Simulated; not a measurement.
# Zn2Li2, r2SCAN: a self-consistent calculation at fixed positions

Program: an electronic-structure code (development build), plane waves with its own PAW datasets. The cell matches entry 1539532 of the Crystallography Open Database, at 0.989 times its volume per atom.

## Input

Lengths are in Å, energies in eV and positions fractional. Keys for the starting density, mixing and convergence are left out.

```yaml
crystal:
  lattice:
    - [0.0, 3.099091, 3.099091]
    - [3.099091, 0.0, 3.099091]
    - [3.099091, 3.099091, 0.0]
  atoms:
    - { symbol: Zn, position: [0.5, 0.5, 0.5] }
    - { symbol: Zn, position: [0.75, 0.75, 0.75] }
    - { symbol: Li, position: [0.0, 0.0, 0.0] }
    - { symbol: Li, position: [0.25, 0.25, 0.25] }
kpoints:
  mp_grid: { grid: [5, 5, 5], shift: [0.0, 0.0, 0.0] }
magnetization:
  spin_polarized: false
scf:
  occupations: { method: fermi_dirac, width: 0.0487 }
  lower_state_search: "off"
hamiltonian:
  pseudopotentials: { kind: paw }
  xc: r2scan
basis:
  ecutwfc: 500
```

## Result

- Free energy: -7062.4117 eV per cell, -1765.6029 eV per atom (its zero depends on the PAW datasets)
- Energy extrapolated to zero smearing: -7062.4029 eV per cell
- Valence electrons: 30
- k-points at the start of the run: 10
- Spin: not polarised

Electrons near each atom are the smooth valence density's integral over a sphere (radii in Å: Zn 1.40, Li 1.40). The spheres may overlap, only waves up to 11 Å⁻¹ are summed, and the values aren't ionic charges.

| Atom | Electrons |
|---|---|
| Zn 1 | 11.22 |
| Zn 2 | 11.22 |
| Li 3 | 2.73 |
| Li 4 | 2.73 |

Long-wave Fourier components of the smooth valence density, as its integral over the cell times exp(-iG·r), in electrons:

| h k l | d, Å | Re | Im |
|---|---|---|---|
| 0 0 1 | 3.579 | -7.19 | 7.19 |
| 0 1 0 | 3.579 | -7.19 | 7.19 |
| 1 0 0 | 3.579 | -7.19 | 7.19 |
| 1 1 1 | 3.579 | -7.19 | -7.19 |
| 0 1 -1 | 2.191 | 16.8 | 0.00 |
| 1 0 -1 | 2.191 | 16.8 | 0.00 |
| 1 1 2 | 2.191 | 16.8 | 0.00 |
| 1 -1 0 | 2.191 | 16.8 | 0.00 |
| 1 2 1 | 2.191 | 16.8 | 0.00 |
| 2 1 1 | 2.191 | 16.8 | 0.00 |
| 0 1 2 | 1.869 | -4.56 | -4.56 |
| 0 2 1 | 1.869 | -4.56 | -4.56 |
| 1 0 2 | 1.869 | -4.56 | -4.56 |
| 1 1 -1 | 1.869 | -4.56 | 4.56 |

This state isn't known to be the ground state.
